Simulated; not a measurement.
# F6Na2Ni2, a composed functional: a self-consistent calculation at fixed positions

Program: an electronic-structure code (development build), plane waves with its own PAW datasets. The cell is a slab in vacuum. It was generated, and needn't be a real material.

## Input

Lengths are in Å, energies in eV and positions fractional. Keys for the starting density, mixing and convergence are left out.

```yaml
crystal:
  lattice:
    - [7.185152, 0.0, 0.0]
    - [-0.020723, 2.960433, 0.0]
    - [0.0, 0.0, 16.285536]
  atoms:
    - { symbol: F, position: [0.757031, 0.240545, 0.233369] }
    - { symbol: F, position: [0.23712, 0.290929, 0.136863] }
    - { symbol: F, position: [0.937992, 0.803725, 0.116296] }
    - { symbol: F, position: [0.459232, 0.763776, 0.262199] }
    - { symbol: F, position: [0.056048, 0.787498, 0.262717] }
    - { symbol: F, position: [0.552643, 0.797321, 0.111683] }
    - { symbol: Na, position: [0.741137, 0.282907, 0.038653] }
    - { symbol: Na, position: [0.256843, 0.801071, 0.046444] }
    - { symbol: Ni, position: [0.000615, 0.319825, 0.186702] }
    - { symbol: Ni, position: [0.508764, 0.276387, 0.184569] }
kpoints:
  mp_grid: { grid: [3, 6, 1], shift: [0.5, 0.0, 0.0] }
magnetization:
  spin_polarized: false
scf:
  occupations: { method: fermi_dirac }
  lower_state_search: "off"
hamiltonian:
  pseudopotentials: { kind: paw }
  xc: { exchange: rpw86, correlation: lyp }
basis:
  ecutwfc: 420
```

## Result

- Free energy: -19624.8913 eV per cell, -1962.4891 eV per atom (its zero depends on the PAW datasets)
- Energy extrapolated to zero smearing: -19624.7305 eV per cell
- Valence electrons: 96
- k-points at the start of the run: 10
- Spin: not polarised

Electrons near each atom are the smooth valence density's integral over a sphere (radii in Å: F 0.96, Na 1.40, Ni 1.38). The spheres may overlap, only waves up to 11 Å⁻¹ are summed, and the values aren't ionic charges.

| Atom | Electrons |
|---|---|
| F 1 | 6.66 |
| F 2 | 6.76 |
| F 3 | 6.75 |
| F 4 | 6.63 |
| F 5 | 6.63 |
| F 6 | 6.76 |
| Na 7 | 8.34 |
| Na 8 | 8.54 |
| Ni 9 | 18.23 |
| Ni 10 | 17.96 |

Long-wave Fourier components of the smooth valence density, as the integral over the cell of the density times exp(-iG·r), in electrons:

| h k l | d, Å | Re | Im |
|---|---|---|---|
| 0 0 1 | 16.285 | 45.4 | -72.6 |
| 0 0 2 | 8.143 | -28.5 | -52.6 |
| 1 0 0 | 7.185 | -0.30 | 1.59 |
| 1 0 1 | 6.574 | 0.27 | 0.20 |
| 1 0 -1 | 6.574 | -1.92 | 1.10 |
| 0 0 3 | 5.428 | -30.8 | 4.30 |
| 1 0 2 | 5.388 | -1.53 | -0.92 |
| 1 0 -2 | 5.388 | -1.53 | -1.28 |
| 1 0 3 | 4.331 | -4.17 | 1.41 |
| 1 0 -3 | 4.331 | 1.83 | -1.14 |
| 0 0 4 | 4.071 | 5.04 | 14.0 |
| 2 0 0 | 3.592 | 21.3 | -2.70 |
| 1 0 4 | 3.542 | -2.09 | 6.33 |
| 1 0 -4 | 3.542 | 2.00 | 3.33 |

This state isn't known to be the ground state. Spin polarisation was switched off, and a magnetic state may lie much lower.
